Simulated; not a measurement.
# In3Tm, a composed functional: a self-consistent calculation at fixed positions

Program: an electronic-structure code (development build), plane waves with its own PAW datasets. The cell matches entry 1539395 of the Crystallography Open Database, at 1.026 times its volume per atom.

## Input

Lengths are in Å, energies in eV and positions fractional. Keys for the starting density, mixing and convergence are left out.

```yaml
crystal:
  lattice:
    - [4.58836179, 0.0, 0.0]
    - [0.0, 4.58836179, 0.0]
    - [0.0, 0.0, 4.58836179]
  atoms:
    - { symbol: In, position: [0.0, 0.5, 0.5] }
    - { symbol: In, position: [0.5, 0.0, 0.5] }
    - { symbol: In, position: [0.5, 0.5, 0.0] }
    - { symbol: Tm, position: [0.0, 0.0, 0.0] }
kpoints:
  mp_grid: { grid: [4, 4, 4], shift: [0.0, 0.0, 0.0] }
magnetization:
  spin_polarized: false
scf:
  occupations: { method: fermi_dirac }
  lower_state_search: "off"
hamiltonian:
  pseudopotentials: { kind: paw }
  xc: { exchange: b88, correlation: pbe }
basis:
  ecutwfc: 420
```

## Result

- Free energy: -29797.9881 eV per cell, -7449.4970 eV per atom (its zero depends on the PAW datasets)
- Energy extrapolated to zero smearing: -29797.7977 eV per cell
- Valence electrons: 62
- k-points at the start of the run: 10
- Spin: not polarised

Electrons near each atom are the smooth valence density's integral over a sphere (radii in Å: In 1.40, Tm 1.40). The spheres may overlap, only waves up to 11 Å⁻¹ are summed, and the values aren't ionic charges.

| Atom | Electrons |
|---|---|
| In 1 | 11.51 |
| In 2 | 11.51 |
| In 3 | 11.51 |
| Tm 4 | 20.86 |

Long-wave Fourier components of the smooth valence density, as its integral over the cell times exp(-iG·r), in electrons:

| h k l | d, Å | Re | Im |
|---|---|---|---|
| 0 0 1 | 4.588 | 9.04 | 0.00 |
| 0 1 0 | 4.588 | 9.04 | 0.00 |
| 1 0 0 | 4.588 | 9.04 | 0.00 |
| 0 1 1 | 3.244 | 8.32 | 0.00 |
| 0 1 -1 | 3.244 | 8.32 | 0.00 |
| 1 0 1 | 3.244 | 8.32 | 0.00 |
| 1 0 -1 | 3.244 | 8.32 | 0.00 |
| 1 1 0 | 3.244 | 8.32 | 0.00 |
| 1 -1 0 | 3.244 | 8.32 | 0.00 |
| 1 1 1 | 2.649 | 34.6 | 0.00 |
| 1 1 -1 | 2.649 | 34.6 | 0.00 |
| 1 -1 1 | 2.649 | 34.6 | 0.00 |
| 1 -1 -1 | 2.649 | 34.6 | 0.00 |
| 0 0 2 | 2.294 | 30.2 | 0.00 |

This state isn't known to be the ground state.
